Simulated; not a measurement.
# Ag2As2Se4Zn4Dy2, r2SCAN: a self-consistent calculation at fixed positions

Program: an electronic-structure code (development build), plane waves with its own PAW datasets. The cell is a stack of two films. It was generated, and needn't be a real material.

## Input

Lengths are in Å, energies in eV and positions fractional. Keys for the starting density, mixing and convergence are left out.

```yaml
crystal:
  lattice:
    - [4.101283, 0.030825, 0.008412]
    - [-2.095183, -5.699125, 0.146239]
    - [0.025559, -0.316345, 12.183914]
  atoms:
    - { symbol: Ag, position: [0.787747, 0.066684, 0.249533] }
    - { symbol: Ag, position: [0.317883, 0.165338, 0.537606] }
    - { symbol: As, position: [0.543713, 0.503415, 0.106676] }
    - { symbol: As, position: [0.091936, 0.647879, 0.391655] }
    - { symbol: Se, position: [0.962871, 0.314942, 0.038945] }
    - { symbol: Se, position: [0.460227, 0.377699, 0.319249] }
    - { symbol: Se, position: [0.260059, 0.800137, 0.180875] }
    - { symbol: Se, position: [0.692412, 0.824105, 0.454137] }
    - { symbol: Zn, position: [0.022455, 2.9e-05, 0.742864] }
    - { symbol: Zn, position: [0.191458, 0.358984, 0.894684] }
    - { symbol: Zn, position: [0.852216, 0.533112, 0.840359] }
    - { symbol: Zn, position: [0.599621, 0.185688, 0.675885] }
    - { symbol: Dy, position: [0.246958, 0.552668, 0.68384] }
    - { symbol: Dy, position: [0.495249, 0.969116, 0.898067] }
kpoints:
  mp_grid: { grid: [5, 3, 2], shift: [0.5, 0.5, 0.0] }
magnetization:
  spin_polarized: false
scf:
  occupations: { method: fermi_dirac }
  lower_state_search: standard
hamiltonian:
  pseudopotentials: { kind: paw }
  xc: r2scan
total_charge: -1
basis:
  ecutwfc: 500
```

## Result

- Free energy: -81363.4717 eV per cell, -5811.6765 eV per atom (its zero depends on the PAW datasets)
- Energy extrapolated to zero smearing: -81363.1020 eV per cell
- Valence electrons: 221
- k-points at the start of the run: 16
- Spin: not polarised

Electrons near each atom are the smooth valence density's integral over a sphere (radii in Å: Ag 1.40, As 1.40, Se 1.40, Zn 1.40, Dy 1.40). The spheres may overlap, only waves up to 11 Å⁻¹ are summed, and the values aren't ionic charges.

| Atom | Electrons |
|---|---|
| Ag 1 | 18.13 |
| Ag 2 | 18.35 |
| As 3 | 14.02 |
| As 4 | 14.06 |
| Se 5 | 15.68 |
| Se 6 | 15.08 |
| Se 7 | 15.15 |
| Se 8 | 15.20 |
| Zn 9 | 11.53 |
| Zn 10 | 12.42 |
| Zn 11 | 11.75 |
| Zn 12 | 12.12 |
| Dy 13 | 18.00 |
| Dy 14 | 17.91 |

Long-wave Fourier components of the smooth valence density, as its integral over the cell times exp(-iG·r), in electrons:

| h k l | d, Å | Re | Im |
|---|---|---|---|
| 0 0 1 | 12.171 | -0.26 | -0.45 |
| 0 0 2 | 6.086 | -16.1 | 7.85 |
| 0 1 0 | 5.677 | -3.96 | -14.3 |
| 0 1 1 | 5.252 | 0.88 | -7.85 |
| 0 1 -1 | 5.045 | -22.8 | -10.2 |
| 0 1 2 | 4.264 | -14.7 | -3.54 |
| 0 0 3 | 4.057 | -3.81 | 0.19 |
| 0 1 -2 | 4.047 | 8.31 | -8.62 |
| 1 -1 0 | 3.876 | -11.7 | 15.2 |
| 1 0 0 | 3.838 | -12.7 | -15.2 |
| 1 -1 -1 | 3.708 | -23.8 | 21.4 |
| 1 0 1 | 3.684 | 21.4 | 14.7 |
| 1 -1 1 | 3.679 | -17.0 | 8.48 |
| 1 0 -1 | 3.637 | -6.52 | 1.07 |

This state isn't known to be the ground state.
